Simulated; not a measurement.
# BaTiO3, a composed functional: a self-consistent calculation at fixed positions

Program: an electronic-structure code (development build), plane waves with its own PAW datasets. The cell matches entry 9014273 of the Crystallography Open Database, at 1.040 times its volume per atom.

## Input

Lengths are in Å, energies in eV and positions fractional. Keys for the starting density, mixing and convergence are left out.

```yaml
crystal:
  lattice:
    - [4.03806871, 0.0, 0.0]
    - [0.0, 4.03806871, 0.0]
    - [0.0, 0.0, 4.07859122]
  atoms:
    - { symbol: Ba, position: [0.0, 0.0, 0.0] }
    - { symbol: Ti, position: [0.5, 0.5, 0.265] }
    - { symbol: O, position: [0.5, 0.5, 0.977] }
    - { symbol: O, position: [0.5, 0.0, 0.236] }
    - { symbol: O, position: [0.0, 0.5, 0.236] }
kpoints:
  mp_grid: { grid: [5, 5, 5], shift: [0.0, 0.0, 0.5] }
magnetization:
  spin_polarized: false
scf:
  occupations: { method: fermi_dirac }
  lower_state_search: "off"
hamiltonian:
  pseudopotentials: { kind: paw }
  xc:
    exchange: { pbe: { weight: 1.0, kappa: 0.95, mu: 0.2407 } }
    correlation: pbesol
basis:
  ecutwfc: 420
```

## Result

- Free energy: -10200.1449 eV per cell, -2040.0290 eV per atom (its zero depends on the PAW datasets)
- Energy extrapolated to zero smearing: -10200.1449 eV per cell
- Valence electrons: 40
- k-points at the start of the run: 18
- Spin: not polarised

Electrons near each atom are the smooth valence density's integral over a sphere (radii in Å: Ba 1.40, Ti 1.40, O 0.95). The spheres may overlap, only waves up to 11 Å⁻¹ are summed, and the values aren't ionic charges.

| Atom | Electrons |
|---|---|
| Ba 1 | 7.91 |
| Ti 2 | 15.25 |
| O 3 | 7.26 |
| O 4 | 5.87 |
| O 5 | 5.87 |

Long-wave Fourier components of the smooth valence density, as its integral over the cell times exp(-iG·r), in electrons:

| h k l | d, Å | Re | Im |
|---|---|---|---|
| 0 0 1 | 4.079 | 10.6 | -18.7 |
| 0 1 0 | 4.038 | -8.51 | 0.00 |
| 1 0 0 | 4.038 | -8.51 | 0.00 |
| 0 1 1 | 2.870 | -0.32 | 6.57 |
| 0 1 -1 | 2.870 | -0.32 | -6.57 |
| 1 0 1 | 2.870 | -0.32 | 6.57 |
| 1 0 -1 | 2.870 | -0.32 | -6.57 |
| 1 1 0 | 2.855 | 5.77 | 0.00 |
| 1 -1 0 | 2.855 | 5.77 | 0.00 |
| 1 1 1 | 2.339 | 4.30 | 2.06 |
| 1 1 -1 | 2.339 | 4.30 | -2.06 |
| 1 -1 1 | 2.339 | 4.30 | 2.06 |
| 1 -1 -1 | 2.339 | 4.30 | -2.06 |
| 0 0 2 | 2.039 | -6.94 | 0.94 |

This state isn't known to be the ground state.
